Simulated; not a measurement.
# Si2Be4O6F2, a composed functional: a self-consistent calculation at fixed positions

Program: an electronic-structure code (development build), plane waves with its own PAW datasets. The cell is a known structure type with other elements put in, then strained and with its atoms displaced. It was generated, and needn't be a real material.

## Input

Lengths are in Å, energies in eV and positions fractional. Keys for the starting density, mixing and convergence are left out.

```yaml
crystal:
  lattice:
    - [4.649361, -0.03578, -0.00367]
    - [-2.355667, 3.852961, 0.078778]
    - [-2.341881, 1.46261, 8.674888]
  atoms:
    - { symbol: Si, position: [0.760492, 0.265201, 0.251828] }
    - { symbol: Si, position: [0.258387, 0.754996, 0.748688] }
    - { symbol: Be, position: [0.447576, 0.558633, 0.314503] }
    - { symbol: Be, position: [0.068509, 0.936494, 0.191374] }
    - { symbol: Be, position: [0.570904, 0.455885, 0.684147] }
    - { symbol: Be, position: [0.928868, 0.062916, 0.808553] }
    - { symbol: O, position: [0.054985, 0.24519, 0.253356] }
    - { symbol: O, position: [0.752984, 0.559793, 0.244603] }
    - { symbol: O, position: [0.434662, 0.942716, 0.251872] }
    - { symbol: O, position: [0.945085, 0.757531, 0.751896] }
    - { symbol: O, position: [0.249827, 0.446811, 0.75108] }
    - { symbol: O, position: [0.566957, 0.070285, 0.751489] }
    - { symbol: F, position: [0.511578, 0.514138, 0.499222] }
    - { symbol: F, position: [0.000603, 0.00344, 0.002651] }
kpoints:
  mp_grid: { grid: [5, 5, 2], shift: [0.0, 0.5, 0.5] }
magnetization:
  spin_polarized: false
scf:
  occupations: { method: fermi_dirac }
  lower_state_search: "off"
hamiltonian:
  pseudopotentials: { kind: paw }
  xc: { exchange: { pbe: 0.74, rpw86: 0.26 }, correlation: pbe }
basis:
  ecutwfc: 420
```

## Result

- Free energy: -6687.6610 eV per cell, -477.6901 eV per atom (its zero depends on the PAW datasets)
- Energy extrapolated to zero smearing: -6687.6142 eV per cell
- Valence electrons: 66
- k-points at the start of the run: 25
- Spin: not polarised

Electrons near each atom are the smooth valence density's integral over a sphere (radii in Å: Si 1.40, Be 1.31, O 0.95, F 0.96). The spheres may overlap, only waves up to 11 Å⁻¹ are summed, and the values aren't ionic charges.

| Atom | Electrons |
|---|---|
| Si 1 | 10.02 |
| Si 2 | 9.80 |
| Be 3 | 3.96 |
| Be 4 | 4.38 |
| Be 5 | 4.11 |
| Be 6 | 4.16 |
| O 7 | 6.10 |
| O 8 | 6.21 |
| O 9 | 6.09 |
| O 10 | 6.07 |
| O 11 | 6.15 |
| O 12 | 6.14 |
| F 13 | 6.79 |
| F 14 | 6.77 |

Long-wave Fourier components of the smooth valence density, as its integral over the cell times exp(-iG·r), in electrons:

| h k l | d, Å | Re | Im |
|---|---|---|---|
| 0 0 1 | 8.642 | -0.04 | -0.14 |
| 0 0 2 | 4.321 | -25.3 | 0.12 |
| 1 -1 -1 | 3.969 | 0.60 | -0.08 |
| 1 0 0 | 3.914 | 0.44 | 0.55 |
| 1 -1 0 | 3.802 | 7.94 | -0.12 |
| 0 1 0 | 3.770 | 0.15 | 0.30 |
| 1 0 -1 | 3.756 | 8.24 | 0.06 |
| 0 1 1 | 3.715 | 7.89 | -0.55 |
| 1 -1 -2 | 3.439 | 17.5 | 0.81 |
| 1 0 1 | 3.401 | 16.6 | -0.51 |
| 0 1 -1 | 3.244 | 16.0 | -0.40 |
| 0 1 2 | 3.142 | 0.20 | 0.70 |
| 1 -1 1 | 3.136 | -0.37 | -0.40 |
| 1 0 -2 | 3.112 | -0.69 | 0.45 |

This state isn't known to be the ground state.
